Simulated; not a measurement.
# Sb4Te8Ni8As, a composed functional: a self-consistent calculation at fixed positions

Program: an electronic-structure code (development build), plane waves with its own PAW datasets. The cell is a crystal's, with a point defect. It was generated, and needn't be a real material.

## Input

Lengths are in Å, energies in eV and positions fractional. Keys for the starting density, mixing and convergence are left out.

```yaml
crystal:
  lattice:
    - [6.108858, 3.473443, -0.105397]
    - [-2.029901, 3.462384, 0.007004]
    - [3.844261, -0.092048, 15.966198]
  atoms:
    - { symbol: Sb, position: [0.014582, 0.612449, 0.253332] }
    - { symbol: Sb, position: [0.547684, 0.135088, 0.251341] }
    - { symbol: Sb, position: [0.461114, 0.879935, 0.748633] }
    - { symbol: Sb, position: [0.969514, 0.396723, 0.748671] }
    - { symbol: Te, position: [0.381473, 0.26765, 0.587685] }
    - { symbol: Te, position: [0.891921, 0.757264, 0.579043] }
    - { symbol: Te, position: [0.274846, 0.039914, 0.081497] }
    - { symbol: Te, position: [0.782792, 0.551953, 0.086748] }
    - { symbol: Te, position: [0.219062, 0.472702, 0.914857] }
    - { symbol: Te, position: [0.712346, 0.961137, 0.907618] }
    - { symbol: Te, position: [0.111965, 0.21232, 0.422254] }
    - { symbol: Te, position: [0.599241, 0.722951, 0.421401] }
    - { symbol: Ni, position: [0.412841, 0.575183, 0.163662] }
    - { symbol: Ni, position: [0.89847, 0.061429, 0.150207] }
    - { symbol: Ni, position: [0.204264, 0.847294, 0.664226] }
    - { symbol: Ni, position: [0.666143, 0.341855, 0.667473] }
    - { symbol: Ni, position: [0.321935, 0.649047, 0.331798] }
    - { symbol: Ni, position: [0.824197, 0.177656, 0.330158] }
    - { symbol: Ni, position: [0.057049, 0.890375, 0.830282] }
    - { symbol: Ni, position: [0.586377, 0.405694, 0.836679] }
    - { symbol: As, position: [0.995669, 0.136455, 0.997207] }
kpoints:
  mp_grid: { grid: [3, 5, 2], shift: [0.0, 0.0, 0.5] }
magnetization:
  spin_polarized: false
scf:
  occupations: { method: fermi_dirac }
  lower_state_search: "off"
hamiltonian:
  pseudopotentials: { kind: paw }
  xc: { exchange: r2scan, correlation: pbe }
basis:
  ecutwfc: 500
```

## Result

- Free energy: -133571.4959 eV per cell, -6360.5474 eV per atom (its zero depends on the PAW datasets)
- Energy extrapolated to zero smearing: -133571.2942 eV per cell
- Valence electrons: 347
- k-points at the start of the run: 15
- Spin: not polarised

Electrons near each atom are the smooth valence density's integral over a sphere (radii in Å: Sb 1.40, Te 1.40, Ni 1.38, As 1.40). The spheres may overlap, only waves up to 11 Å⁻¹ are summed, and the values aren't ionic charges.

| Atom | Electrons |
|---|---|
| Sb 1 | 13.03 |
| Sb 2 | 13.09 |
| Sb 3 | 13.11 |
| Sb 4 | 13.10 |
| Te 5 | 14.12 |
| Te 6 | 13.99 |
| Te 7 | 14.14 |
| Te 8 | 14.35 |
| Te 9 | 14.24 |
| Te 10 | 14.22 |
| Te 11 | 14.00 |
| Te 12 | 13.99 |
| Ni 13 | 17.51 |
| Ni 14 | 17.87 |
| Ni 15 | 17.76 |
| Ni 16 | 17.59 |
| Ni 17 | 17.53 |
| Ni 18 | 17.63 |
| Ni 19 | 17.79 |
| Ni 20 | 17.69 |
| As 21 | 14.48 |

Long-wave Fourier components of the smooth valence density, as its integral over the cell times exp(-iG·r), in electrons:

| h k l | d, Å | Re | Im |
|---|---|---|---|
| 0 0 1 | 16.017 | 15.0 | 2.72 |
| 0 0 2 | 8.008 | -48.2 | -1.81 |
| 1 0 0 | 6.905 | 11.3 | 2.91 |
| 1 0 1 | 6.818 | 18.8 | 3.57 |
| 1 0 -1 | 5.951 | 12.3 | 6.35 |
| 1 0 2 | 5.789 | 13.2 | -0.93 |
| 0 0 3 | 5.339 | 9.79 | -3.36 |
| 1 0 -2 | 4.806 | 18.2 | -5.66 |
| 1 0 3 | 4.664 | 7.13 | -11.9 |
| 0 0 4 | 4.004 | -57.0 | -5.67 |
| 0 1 0 | 3.984 | 3.72 | -6.49 |
| 0 1 -1 | 3.981 | 11.0 | -9.24 |
| 1 0 -3 | 3.888 | 8.28 | -4.95 |
| 1 0 4 | 3.783 | 18.9 | -12.6 |

This state isn't known to be the ground state.
